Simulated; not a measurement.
# OH2, B3LYP: a self-consistent calculation at fixed positions

Program: an electronic-structure code (development build), plane waves with its own PAW datasets. The system is an isolated atom, molecule or cluster in a periodic box.

## Input

Lengths are in Å, energies in eV and positions fractional. Keys for the starting density, mixing and convergence are left out.

```yaml
crystal:
  lattice:
    - [11.094608, 0.0, 0.0]
    - [0.0, 11.621167, 0.0]
    - [0.0, 0.0, 11.155843]
  atoms:
    - { symbol: O, position: [0.465998574, 0.505549214, 0.485192561] }
    - { symbol: H, position: [0.534001426, 0.555115972, 0.463440675] }
    - { symbol: H, position: [0.495535107, 0.444884028, 0.536559325] }
kpoints:
  mp_grid: { grid: [1, 1, 1], shift: [0, 0, 0] }
magnetization:
  spin_polarized: false
scf:
  occupations: { method: gaussian, width: 0.159 }
hamiltonian:
  pseudopotentials: { kind: paw }
  xc: b3lyp
basis:
  ecutwfc: 420
```

## Result

- Free energy: -601.5472 eV per cell, -200.5157 eV per atom (its zero depends on the PAW datasets)
- Valence electrons: 8
- k-points at the start of the run: 1
- Spin: not polarised

Electrons near each atom are the smooth valence density's integral over a sphere (radii in Å: O 0.95, H 0.66). The spheres may overlap, only waves up to 11 Å⁻¹ are summed, and the values aren't ionic charges.

| Atom | Electrons |
|---|---|
| O 1 | 5.96 |
| H 2 | 1.02 |
| H 3 | 1.05 |

Long-wave Fourier components of the smooth valence density, as its integral over the cell times exp(-iG·r), in electrons:

| h k l | d, Å | Re | Im |
|---|---|---|---|
| 0 1 0 | 11.621 | -7.72 | 0.23 |
| 0 0 1 | 11.156 | -7.70 | -0.60 |
| 1 0 0 | 11.095 | -7.61 | -1.25 |
| 0 1 1 | 8.048 | 7.51 | 0.36 |
| 0 1 -1 | 8.048 | 7.35 | -0.81 |
| 1 1 0 | 8.025 | 7.35 | 1.01 |
| 1 -1 0 | 8.025 | 7.33 | 1.43 |
| 1 0 1 | 7.867 | 7.23 | 1.78 |
| 1 0 -1 | 7.867 | 7.42 | 0.64 |
| 1 1 1 | 6.514 | -7.07 | -1.52 |
| 1 1 -1 | 6.514 | -7.09 | -0.43 |
| 1 -1 1 | 6.514 | -6.89 | -1.95 |
| 1 -1 -1 | 6.514 | -7.23 | -0.83 |
| 0 2 0 | 5.811 | 6.94 | -0.42 |

This state isn't known to be the ground state.
